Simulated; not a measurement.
# EuCuGa3, a composed functional: a self-consistent calculation at fixed positions

Program: an electronic-structure code (development build), plane waves with its own PAW datasets. The cell is strained, with displaced atoms. It was generated, and needn't be a real material.

## Input

Lengths are in Å, energies in eV and positions fractional. Keys for the starting density, mixing and convergence are left out.

```yaml
crystal:
  lattice:
    - [0.002896, 4.205712, -0.011621]
    - [4.1785, 0.002896, -0.000156]
    - [2.090894, 2.118888, -5.226687]
  atoms:
    - { symbol: Eu, position: [0.123344, 0.16659, 0.774828] }
    - { symbol: Cu, position: [0.498086, 0.524439, 0.890639] }
    - { symbol: Ga, position: [0.837218, 0.408119, 0.259678] }
    - { symbol: Ga, position: [0.439267, 0.837491, 0.279496] }
    - { symbol: Ga, position: [0.765863, 0.720024, 0.475939] }
kpoints:
  mp_grid: { grid: [5, 5, 4], shift: [0.0, 0.0, 0.0] }
magnetization:
  spin_polarized: false
scf:
  occupations: { method: fermi_dirac, width: 0.0146 }
  lower_state_search: "off"
hamiltonian:
  pseudopotentials: { kind: paw }
  xc:
    exchange: { pbe: { weight: 1.0, kappa: 0.913, mu: 0.1002 } }
    correlation: pbe
basis:
  ecutwfc: 420
```

## Result

- Free energy: -26367.7417 eV per cell, -5273.5483 eV per atom (its zero depends on the PAW datasets)
- Energy extrapolated to zero smearing: -26367.7099 eV per cell
- Valence electrons: 75
- k-points at the start of the run: 51
- Spin: not polarised

Electrons near each atom are the smooth valence density's integral over a sphere (radii in Å: Eu 1.40, Cu 1.40, Ga 1.40). The spheres may overlap, only waves up to 11 Å⁻¹ are summed, and the values aren't ionic charges.

| Atom | Electrons |
|---|---|
| Eu 1 | 14.80 |
| Cu 2 | 18.68 |
| Ga 3 | 12.37 |
| Ga 4 | 12.43 |
| Ga 5 | 13.00 |

Long-wave Fourier components of the smooth valence density, as its integral over the cell times exp(-iG·r), in electrons:

| h k l | d, Å | Re | Im |
|---|---|---|---|
| 0 0 1 | 5.221 | 1.52 | 0.34 |
| 1 0 1 | 3.909 | 4.10 | -9.48 |
| 1 0 0 | 3.894 | -10.9 | 6.82 |
| 0 1 1 | 3.880 | 3.09 | -11.7 |
| 0 1 0 | 3.879 | -15.3 | 5.60 |
| 1 1 1 | 2.966 | 12.3 | 9.38 |
| 1 -1 0 | 2.962 | 16.6 | 3.87 |
| 1 0 2 | 2.689 | -5.00 | -4.17 |
| 0 1 2 | 2.674 | -9.62 | 1.53 |
| 0 1 -1 | 2.674 | -18.3 | -7.43 |
| 1 0 -1 | 2.674 | -20.7 | -9.77 |
| 0 0 2 | 2.610 | -13.4 | 22.4 |
| 1 1 2 | 2.583 | 6.20 | 31.8 |
| 1 -1 1 | 2.581 | 2.63 | 32.7 |

This state isn't known to be the ground state.
